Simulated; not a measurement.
# NbSnIr, PBE: a self-consistent calculation at fixed positions

Program: an electronic-structure code (development build), plane waves with its own PAW datasets. The cell is a known structure type with other elements put in, then strained and with its atoms displaced. It was generated, and needn't be a real material.

## Input

Lengths are in Å, energies in eV and positions fractional. Keys for the starting density, mixing and convergence are left out.

```yaml
crystal:
  lattice:
    - [-0.008034, 3.117038, 3.103831]
    - [3.112772, -0.007647, 3.103445]
    - [3.116516, 3.120396, -0.011392]
  atoms:
    - { symbol: Nb, position: [0.007286, 0.000613, 0.99198] }
    - { symbol: Sn, position: [0.236707, 0.265888, 0.238645] }
    - { symbol: Ir, position: [0.494757, 0.488126, 0.499615] }
kpoints:
  mp_grid: { grid: [5, 5, 5], shift: [0.0, 0.0, 0.5] }
magnetization:
  spin_polarized: false
scf:
  occupations: { method: fermi_dirac }
  lower_state_search: "off"
hamiltonian:
  pseudopotentials: { kind: paw }
  xc: pbe
basis:
  ecutwfc: 420
```

## Result

- Free energy: -22510.3106 eV per cell, -7503.4369 eV per atom (its zero depends on the PAW datasets)
- Energy extrapolated to zero smearing: -22510.2513 eV per cell
- Valence electrons: 44
- k-points at the start of the run: 63
- Spin: not polarised

Electrons near each atom are the smooth valence density's integral over a sphere (radii in Å: Nb 1.40, Sn 1.40, Ir 1.40). The spheres may overlap, only waves up to 11 Å⁻¹ are summed, and the values aren't ionic charges.

| Atom | Electrons |
|---|---|
| Nb 1 | 11.26 |
| Sn 2 | 12.82 |
| Ir 3 | 15.93 |

Long-wave Fourier components of the smooth valence density, as the integral over the cell of the density times exp(-iG·r), in electrons:

| h k l | d, Å | Re | Im |
|---|---|---|---|
| 0 0 1 | 3.606 | -2.94 | -8.95 |
| 1 0 0 | 3.601 | -2.81 | -10.1 |
| 0 1 0 | 3.600 | -4.51 | -10.2 |
| 1 1 1 | 3.589 | -4.05 | 8.02 |
| 1 0 1 | 3.123 | 8.97 | -0.93 |
| 0 1 1 | 3.119 | 8.82 | 1.37 |
| 1 1 0 | 3.109 | 8.76 | 0.90 |
| 1 -1 0 | 2.208 | 17.0 | 0.61 |
| 0 1 -1 | 2.207 | 16.9 | -0.76 |
| 1 0 -1 | 2.206 | 17.1 | -0.15 |
| 1 1 2 | 2.205 | 16.9 | 1.72 |
| 2 1 1 | 2.199 | 16.8 | 1.57 |
| 1 2 1 | 2.198 | 16.8 | 0.95 |
| 1 -1 1 | 1.884 | -0.50 | -4.31 |

This state isn't known to be the ground state.
